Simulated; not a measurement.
# O6Ho2MoNi, a composed functional: a self-consistent calculation at fixed positions

Program: an electronic-structure code (development build), plane waves with its own PAW datasets. The cell is a slab in vacuum. It was generated, and needn't be a real material.

## Input

Lengths are in Å, energies in eV and positions fractional. Keys for the starting density, mixing and convergence are left out.

```yaml
crystal:
  lattice:
    - [5.360874, 0.0, 0.0]
    - [2.68706, 4.635145, 0.0]
    - [0.0, 0.0, 20.14261216]
  atoms:
    - { symbol: O, position: [0.855327, 0.405171, 0.47115112] }
    - { symbol: O, position: [0.409412, 0.872179, 0.47331001] }
    - { symbol: O, position: [0.554011, 0.051491, 0.57468574] }
    - { symbol: O, position: [0.040108, 0.553729, 0.57499151] }
    - { symbol: O, position: [0.544926, 0.539197, 0.57800905] }
    - { symbol: O, position: [0.8355, 0.870175, 0.46610382] }
    - { symbol: Ho, position: [0.374645, 0.382288, 0.47678546] }
    - { symbol: Ho, position: [0.068417, 0.05782, 0.57706728] }
    - { symbol: Mo, position: [0.727469, 0.699154, 0.52341047] }
    - { symbol: Ni, position: [0.053197, 0.020381, 0.42199095] }
kpoints:
  mp_grid: { grid: [4, 4, 1], shift: [0.0, 0.0, 0.0] }
magnetization:
  spin_polarized: false
scf:
  occupations: { method: fermi_dirac }
  lower_state_search: "off"
hamiltonian:
  pseudopotentials: { kind: paw }
  xc: { exchange: { pbe: 0.11, slater: 0.89 }, correlation: vwn5 }
efield:
  axis: 3
  dipole_correction: true
basis:
  ecutwfc: 420
```

## Result

- Free energy: -36253.6027 eV per cell, -3625.3603 eV per atom (its zero depends on the PAW datasets)
- Energy extrapolated to zero smearing: -36252.7998 eV per cell
- Valence electrons: 110
- k-points at the start of the run: 10
- Spin: not polarised

Electrons near each atom are the smooth valence density's integral over a sphere (radii in Å: O 0.95, Ho 1.40, Mo 1.40, Ni 1.38). The spheres may overlap, only waves up to 11 Å⁻¹ are summed, and the values aren't ionic charges.

| Atom | Electrons |
|---|---|
| O 1 | 5.85 |
| O 2 | 5.81 |
| O 3 | 5.64 |
| O 4 | 5.74 |
| O 5 | 5.63 |
| O 6 | 5.83 |
| Ho 7 | 18.86 |
| Ho 8 | 18.77 |
| Mo 9 | 15.34 |
| Ni 10 | 17.67 |

Long-wave Fourier components of the smooth valence density, as its integral over the cell times exp(-iG·r), in electrons:

| h k l | d, Å | Re | Im |
|---|---|---|---|
| 0 0 1 | 20.143 | -102 | 5.16 |
| 0 0 2 | 10.071 | 79.3 | -8.02 |
| 0 0 3 | 6.714 | -48.7 | 7.10 |
| 0 0 4 | 5.036 | 17.7 | -2.32 |
| 1 1 0 | 4.644 | 10.3 | -8.58 |
| 1 0 0 | 4.638 | 13.0 | -5.87 |
| 0 1 0 | 4.635 | 13.3 | -3.25 |
| 1 1 1 | 4.525 | -4.97 | 2.94 |
| 1 1 -1 | 4.525 | -10.7 | 10.7 |
| 1 0 1 | 4.520 | -12.3 | 3.45 |
| 1 0 -1 | 4.520 | -8.21 | 6.22 |
| 0 1 1 | 4.517 | -11.3 | 0.69 |
| 0 1 -1 | 4.517 | -9.45 | 4.54 |
| 1 1 2 | 4.217 | -4.02 | 4.86 |

This state isn't known to be the ground state.
